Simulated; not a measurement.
# Cu2Si2Sm2, a composed functional: a self-consistent calculation at fixed positions

Program: an electronic-structure code (development build), plane waves with its own PAW datasets. The cell is strained, with displaced atoms. It was generated, and needn't be a real material.

## Input

Lengths are in Å, energies in eV and positions fractional. Keys for the starting density, mixing and convergence are left out.

```yaml
crystal:
  lattice:
    - [4.038686, 0.037685, -0.010103]
    - [-1.986707, 3.471208, -0.029271]
    - [-0.018514, -0.072625, 7.643377]
  atoms:
    - { symbol: Cu, position: [0.374311, 0.693122, 0.229575] }
    - { symbol: Cu, position: [0.636758, 0.353488, 0.717503] }
    - { symbol: Si, position: [0.330048, 0.704702, 0.729294] }
    - { symbol: Si, position: [0.688604, 0.33181, 0.25201] }
    - { symbol: Sm, position: [0.025501, 0.995809, 0.99214] }
    - { symbol: Sm, position: [0.977328, 0.945899, 0.498903] }
kpoints:
  mp_grid: { grid: [5, 5, 3], shift: [0.0, 0.5, 0.5] }
magnetization:
  spin_polarized: false
scf:
  occupations: { method: fermi_dirac }
  lower_state_search: "off"
hamiltonian:
  pseudopotentials: { kind: paw }
  xc: { exchange: slater, correlation: pbe }
basis:
  ecutwfc: 420
```

## Result

- Free energy: -30187.0350 eV per cell, -5031.1725 eV per atom (its zero depends on the PAW datasets)
- Energy extrapolated to zero smearing: -30186.2590 eV per cell
- Valence electrons: 78
- k-points at the start of the run: 38
- Spin: not polarised

Electrons near each atom are the smooth valence density's integral over a sphere (radii in Å: Cu 1.40, Si 1.40, Sm 1.40). The spheres may overlap, only waves up to 11 Å⁻¹ are summed, and the values aren't ionic charges.

| Atom | Electrons |
|---|---|
| Cu 1 | 18.89 |
| Cu 2 | 18.94 |
| Si 3 | 3.62 |
| Si 4 | 3.54 |
| Sm 5 | 13.70 |
| Sm 6 | 13.85 |

Long-wave Fourier components of the smooth valence density, as the integral over the cell of the density times exp(-iG·r), in electrons:

| h k l | d, Å | Re | Im |
|---|---|---|---|
| 0 0 1 | 7.642 | -1.87 | 0.35 |
| 0 0 2 | 3.821 | -12.5 | -9.66 |
| 1 0 0 | 3.524 | -2.77 | 0.64 |
| 0 1 0 | 3.489 | 3.23 | 5.95 |
| 1 -1 0 | 3.467 | 7.55 | -4.99 |
| 1 0 -1 | 3.217 | 19.9 | -7.45 |
| 0 1 -1 | 3.197 | -21.4 | 4.25 |
| 1 0 1 | 3.183 | -18.5 | -5.14 |
| 1 -1 1 | 3.164 | 25.8 | 8.13 |
| 0 1 1 | 3.151 | 24.8 | -1.73 |
| 1 -1 -1 | 3.151 | -25.9 | 1.25 |
| 1 0 -2 | 2.608 | 30.8 | -7.11 |
| 0 1 -2 | 2.602 | 27.7 | -5.06 |
| 1 -1 2 | 2.575 | 21.1 | 1.02 |

This state isn't known to be the ground state. Spin polarisation was switched off, and a magnetic state may lie much lower.
